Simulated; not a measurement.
# CsAu, PBEsol: a self-consistent calculation at fixed positions

Program: an electronic-structure code (development build), plane waves with its own PAW datasets. The cell is a known structure type with other elements put in, then strained and with its atoms displaced. It was generated, and needn't be a real material.

## Input

Lengths are in Å, energies in eV and positions fractional. Keys for the starting density, mixing and convergence are left out.

```yaml
crystal:
  lattice:
    - [4.059852, 0.047386, -0.066108]
    - [0.047386, 3.79078, -0.125739]
    - [-0.066108, -0.125739, 3.937829]
  atoms:
    - { symbol: Cs, position: [0.939034, 0.024296, 0.976369] }
    - { symbol: Au, position: [0.464653, 0.496102, 0.464102] }
kpoints:
  mp_grid: { grid: [5, 5, 5], shift: [0.5, 0.0, 0.0] }
magnetization:
  spin_polarized: false
scf:
  occupations: { method: gaussian, width: 0.0605 }
  lower_state_search: "off"
hamiltonian:
  pseudopotentials: { kind: paw }
  xc: pbesol
basis:
  ecutwfc: 420
```

## Result

- Free energy: -18593.0611 eV per cell, -9296.5305 eV per atom (its zero depends on the PAW datasets)
- Energy extrapolated to zero smearing: -18593.0611 eV per cell
- Valence electrons: 28
- k-points at the start of the run: 63
- Spin: not polarised

Electrons near each atom are the smooth valence density's integral over a sphere (radii in Å: Cs 1.40, Au 1.40). The spheres may overlap, only waves up to 11 Å⁻¹ are summed, and the values aren't ionic charges.

| Atom | Electrons |
|---|---|
| Cs 1 | 6.72 |
| Au 2 | 17.82 |

Long-wave Fourier components of the smooth valence density, as its integral over the cell times exp(-iG·r), in electrons:

| h k l | d, Å | Re | Im |
|---|---|---|---|
| 1 0 0 | 4.057 | -9.80 | -1.43 |
| 0 0 1 | 3.930 | -9.41 | -2.52 |
| 0 1 0 | 3.784 | -9.66 | -1.00 |
| 1 0 -1 | 2.869 | 13.9 | 0.58 |
| 0 1 -1 | 2.818 | 13.3 | -2.98 |
| 1 1 0 | 2.799 | 13.2 | 3.27 |
| 1 0 1 | 2.779 | 12.0 | 5.99 |
| 1 -1 0 | 2.737 | 12.6 | 3.33 |
| 0 1 1 | 2.642 | 12.2 | 2.56 |
| 1 1 -1 | 2.359 | -7.51 | -0.06 |
| 1 -1 1 | 2.273 | -6.81 | -2.69 |
| 1 -1 -1 | 2.220 | -7.20 | 0.69 |
| 1 1 1 | 2.208 | -6.26 | -3.32 |
| 2 0 0 | 2.029 | 7.00 | 3.56 |

This state isn't known to be the ground state.
